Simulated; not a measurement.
# PdTb, PBE: a self-consistent calculation at fixed positions

Program: an electronic-structure code (development build), plane waves with its own PAW datasets. The cell is a known structure type with other elements put in, at an estimated volume. It was generated, and needn't be a real material.

## Input

Lengths are in Å, energies in eV and positions fractional. Keys for the starting density, mixing and convergence are left out.

```yaml
crystal:
  lattice:
    - [0.0, 2.715494, 2.715494]
    - [2.715494, 0.0, 2.715494]
    - [2.715494, 2.715494, 0.0]
  atoms:
    - { symbol: Pd, position: [0.5, 0.5, 0.5] }
    - { symbol: Tb, position: [0.0, 0.0, 0.0] }
kpoints:
  mp_grid: { grid: [6, 6, 6], shift: [0.0, 0.0, 0.0] }
magnetization:
  spin_polarized: false
scf:
  occupations: { method: fermi_dirac }
  lower_state_search: "off"
hamiltonian:
  pseudopotentials: { kind: paw }
  xc: pbe
basis:
  ecutwfc: 420
```

## Result

- Free energy: -16912.3850 eV per cell, -8456.1925 eV per atom (its zero depends on the PAW datasets)
- Energy extrapolated to zero smearing: -16911.9925 eV per cell
- Valence electrons: 37
- k-points at the start of the run: 16
- Spin: not polarised

Electrons near each atom are the smooth valence density's integral over a sphere (radii in Å: Pd 1.40, Tb 1.40). The spheres may overlap, only waves up to 11 Å⁻¹ are summed, and the values aren't ionic charges.

| Atom | Electrons |
|---|---|
| Pd 1 | 17.57 |
| Tb 2 | 17.15 |

Long-wave Fourier components of the smooth valence density, as the integral over the cell of the density times exp(-iG·r), in electrons:

| h k l | d, Å | Re | Im |
|---|---|---|---|
| 0 1 1 | 2.716 | 21.4 | 0.00 |
| 1 0 1 | 2.716 | 21.4 | 0.00 |
| 1 1 0 | 2.716 | 21.4 | 0.00 |
| 0 1 -1 | 1.920 | 14.2 | 0.00 |
| 1 0 -1 | 1.920 | 14.2 | 0.00 |
| 1 1 2 | 1.920 | 14.2 | 0.00 |
| 1 -1 0 | 1.920 | 14.2 | 0.00 |
| 1 2 1 | 1.920 | 14.2 | 0.00 |
| 2 1 1 | 1.920 | 14.2 | 0.00 |
| 0 1 2 | 1.637 | 0.46 | 0.00 |
| 0 2 1 | 1.637 | 0.46 | 0.00 |
| 1 0 2 | 1.637 | 0.46 | 0.00 |
| 1 1 -1 | 1.637 | 0.46 | 0.00 |
| 1 2 0 | 1.637 | 0.46 | 0.00 |

This state isn't known to be the ground state. Spin polarisation was switched off, and a magnetic state may lie much lower.
